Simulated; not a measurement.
# Ta, PBE: a self-consistent calculation at fixed positions

Program: an electronic-structure code (development build), plane waves with its own PAW datasets. The cell is a known structure type with other elements put in, then strained and with its atoms displaced. It was generated, and needn't be a real material.

## Input

Lengths are in Å, energies in eV and positions fractional. Keys for the starting density, mixing and convergence are left out.

```yaml
crystal:
  lattice:
    - [0.015863, 2.096813, 2.095454]
    - [2.047636, 0.021011, 2.090307]
    - [2.061583, 2.105613, 0.007064]
  atoms:
    - { symbol: Ta, position: [0.028219, 0.959572, 0.041201] }
kpoints:
  mp_grid: { grid: [7, 7, 7], shift: [0.5, 0.0, 0.0] }
magnetization:
  spin_polarized: false
scf:
  occupations: { method: fermi_dirac }
  lower_state_search: "off"
hamiltonian:
  pseudopotentials: { kind: paw }
  xc: pbe
basis:
  ecutwfc: 420
```

## Result

- Free energy: -9931.9979 eV per cell, -9931.9979 eV per atom (its zero depends on the PAW datasets)
- Energy extrapolated to zero smearing: -9931.9766 eV per cell
- Valence electrons: 13
- k-points at the start of the run: 172
- Spin: not polarised

Electrons near each atom are the smooth valence density's integral over a sphere (radii in Å: Ta 1.40). The spheres may overlap, only waves up to 11 Å⁻¹ are summed, and the values aren't ionic charges.

| Atom | Electrons |
|---|---|
| Ta 1 | 11.37 |

Long-wave Fourier components of the smooth valence density, as its integral over the cell times exp(-iG·r), in electrons:

| h k l | d, Å | Re | Im |
|---|---|---|---|
| 1 1 1 | 2.413 | 4.75 | -0.88 |
| 0 0 1 | 2.402 | 4.63 | -1.23 |
| 1 0 0 | 2.389 | 4.65 | -0.83 |
| 0 1 0 | 2.381 | 4.57 | 1.19 |
| 1 0 1 | 2.091 | 3.37 | -1.57 |
| 1 1 0 | 2.089 | 3.70 | 0.28 |
| 0 1 1 | 2.046 | 3.57 | -0.02 |
| 2 1 1 | 1.482 | 1.46 | -0.55 |
| 0 1 -1 | 1.474 | 1.33 | 0.75 |
| 1 1 2 | 1.473 | 1.39 | -0.66 |
| 1 2 1 | 1.463 | 1.49 | 0.11 |
| 1 0 -1 | 1.461 | 1.48 | 0.12 |
| 1 -1 0 | 1.452 | 1.32 | -0.61 |
| 2 1 2 | 1.265 | 0.52 | -0.37 |

This state isn't known to be the ground state.
